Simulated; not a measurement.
# K2PtS2, PBE: a self-consistent calculation at fixed positions

Program: an electronic-structure code (development build), plane waves with its own PAW datasets. The cell is strained, with displaced atoms. It was generated, and needn't be a real material.

## Input

Lengths are in Å, energies in eV and positions fractional. Keys for the starting density, mixing and convergence are left out.

```yaml
crystal:
  lattice:
    - [0.120076, 0.043086, 3.763306]
    - [4.658741, -3.430225, 1.995867]
    - [4.85829, 3.85323, -1.682467]
  atoms:
    - { symbol: K, position: [0.433511, 0.734078, 0.701551] }
    - { symbol: K, position: [0.454032, 0.328894, 0.290239] }
    - { symbol: Pt, position: [0.018148, 0.99164, 0.994809] }
    - { symbol: S, position: [0.754924, 0.756045, 0.236963] }
    - { symbol: S, position: [0.289982, 0.215709, 0.771234] }
kpoints:
  mp_grid: { grid: [5, 3, 3], shift: [0.0, 0.5, 0.0] }
magnetization:
  spin_polarized: false
scf:
  occupations: { method: fermi_dirac }
  lower_state_search: "off"
hamiltonian:
  pseudopotentials: { kind: paw }
  xc: pbe
basis:
  ecutwfc: 420
```

## Result

- Free energy: -17406.7966 eV per cell, -3481.3593 eV per atom (its zero depends on the PAW datasets)
- Energy extrapolated to zero smearing: -17406.7954 eV per cell
- Valence electrons: 48
- k-points at the start of the run: 23
- Spin: not polarised

Electrons near each atom are the smooth valence density's integral over a sphere (radii in Å: K 1.40, Pt 1.40, S 1.32). The spheres may overlap, only waves up to 11 Å⁻¹ are summed, and the values aren't ionic charges.

| Atom | Electrons |
|---|---|
| K 1 | 7.87 |
| K 2 | 7.85 |
| Pt 3 | 16.85 |
| S 4 | 5.25 |
| S 5 | 5.28 |

Long-wave Fourier components of the smooth valence density, as the integral over the cell of the density times exp(-iG·r), in electrons:

| h k l | d, Å | Re | Im |
|---|---|---|---|
| 0 0 1 | 6.044 | 12.7 | 0.38 |
| 0 1 0 | 5.556 | 12.4 | 1.78 |
| 0 1 1 | 4.738 | 11.9 | 3.76 |
| 0 1 -1 | 3.652 | 17.3 | -3.16 |
| 1 1 0 | 3.571 | 9.64 | 0.23 |
| 1 0 -1 | 3.419 | 7.77 | -0.25 |
| 1 0 0 | 3.367 | 0.88 | -5.13 |
| 1 1 -1 | 3.316 | 0.26 | -2.53 |
| 0 0 2 | 3.022 | -2.94 | 0.55 |
| 0 1 2 | 2.995 | 18.6 | 0.18 |
| 1 1 1 | 2.879 | 17.8 | 1.15 |
| 0 2 1 | 2.811 | 17.3 | -1.13 |
| 0 2 0 | 2.778 | -1.44 | 3.26 |
| 1 2 0 | 2.738 | 16.7 | -0.41 |

This state isn't known to be the ground state.
